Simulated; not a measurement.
# S6La6B2C2, r2SCAN: a self-consistent calculation at fixed positions

Program: an electronic-structure code (development build), plane waves with its own PAW datasets. The cell is a known structure type with other elements put in, at an estimated volume, with no exact symmetry. It was generated, and needn't be a real material.

## Input

Lengths are in Å, energies in eV and positions fractional. Keys for the starting density, mixing and convergence are left out.

```yaml
crystal:
  lattice:
    - [7.77006097, 0.06386791, 0.02385334]
    - [0.03022471, 4.01091605, 0.00648904]
    - [-1.98170866, 0.00204196, 10.67011144]
  atoms:
    - { symbol: S, position: [0.653548, 0.683835, 0.616878] }
    - { symbol: S, position: [0.326943, 0.198183, 0.409085] }
    - { symbol: La, position: [0.278255, 0.717795, 0.586662] }
    - { symbol: La, position: [0.698144, 0.212322, 0.398157] }
    - { symbol: S, position: [0.097925, 0.232354, 0.129347] }
    - { symbol: S, position: [0.909979, 0.780865, 0.892794] }
    - { symbol: La, position: [0.597647, 0.294297, 0.781209] }
    - { symbol: La, position: [0.399235, 0.77557, 0.180828] }
    - { symbol: S, position: [0.022926, 0.277427, 0.62585] }
    - { symbol: S, position: [0.947277, 0.811508, 0.368751] }
    - { symbol: La, position: [0.20995, 0.231386, 0.905425] }
    - { symbol: La, position: [0.781367, 0.749003, 0.115835] }
    - { symbol: B, position: [0.538376, 0.246045, 0.026356] }
    - { symbol: B, position: [0.465581, 0.740772, 0.955347] }
    - { symbol: C, position: [0.392927, 0.743467, 0.828371] }
    - { symbol: C, position: [0.597186, 0.272392, 0.182983] }
kpoints:
  mp_grid: { grid: [3, 5, 2], shift: [0.5, 0.5, 0.5] }
magnetization:
  spin_polarized: false
scf:
  occupations: { method: fermi_dirac, width: 0.0609 }
  lower_state_search: "off"
hamiltonian:
  pseudopotentials: { kind: paw }
  xc: r2scan
basis:
  ecutwfc: 500
```

## Result

- Free energy: -43857.8752 eV per cell, -2741.1172 eV per atom (its zero depends on the PAW datasets)
- Energy extrapolated to zero smearing: -43857.8480 eV per cell
- Valence electrons: 116
- k-points at the start of the run: 15
- Spin: not polarised

Electrons near each atom are the smooth valence density's integral over a sphere (radii in Å: S 1.32, La 1.40, B 1.15, C 1.06). The spheres may overlap, only waves up to 11 Å⁻¹ are summed, and the values aren't ionic charges.

| Atom | Electrons |
|---|---|
| S 1 | 5.50 |
| S 2 | 5.36 |
| La 3 | 8.25 |
| La 4 | 8.35 |
| S 5 | 5.36 |
| S 6 | 5.32 |
| La 7 | 8.35 |
| La 8 | 8.33 |
| S 9 | 5.27 |
| S 10 | 5.39 |
| La 11 | 8.29 |
| La 12 | 8.31 |
| B 13 | 2.89 |
| B 14 | 3.45 |
| C 15 | 4.11 |
| C 16 | 3.94 |

Long-wave Fourier components of the smooth valence density, as its integral over the cell times exp(-iG·r), in electrons:

| h k l | d, Å | Re | Im |
|---|---|---|---|
| 0 0 1 | 10.676 | 5.69 | -0.87 |
| 1 0 0 | 7.643 | -12.6 | -0.04 |
| 1 0 -1 | 6.822 | -8.56 | -0.32 |
| 1 0 1 | 5.745 | 4.60 | -1.59 |
| 0 0 2 | 5.338 | 0.22 | -2.60 |
| 1 0 -2 | 4.800 | 7.25 | -6.08 |
| 1 0 2 | 4.048 | 6.19 | -3.15 |
| 0 1 0 | 4.011 | 1.20 | -0.18 |
| 2 0 -1 | 3.822 | -0.63 | -0.41 |
| 2 0 0 | 3.821 | -5.13 | -1.25 |
| 0 1 1 | 3.758 | 1.28 | -4.38 |
| 0 1 -1 | 3.750 | 0.10 | 7.69 |
| 1 1 0 | 3.575 | 1.67 | -1.39 |
| 0 0 3 | 3.559 | -9.10 | -0.23 |

This state isn't known to be the ground state.
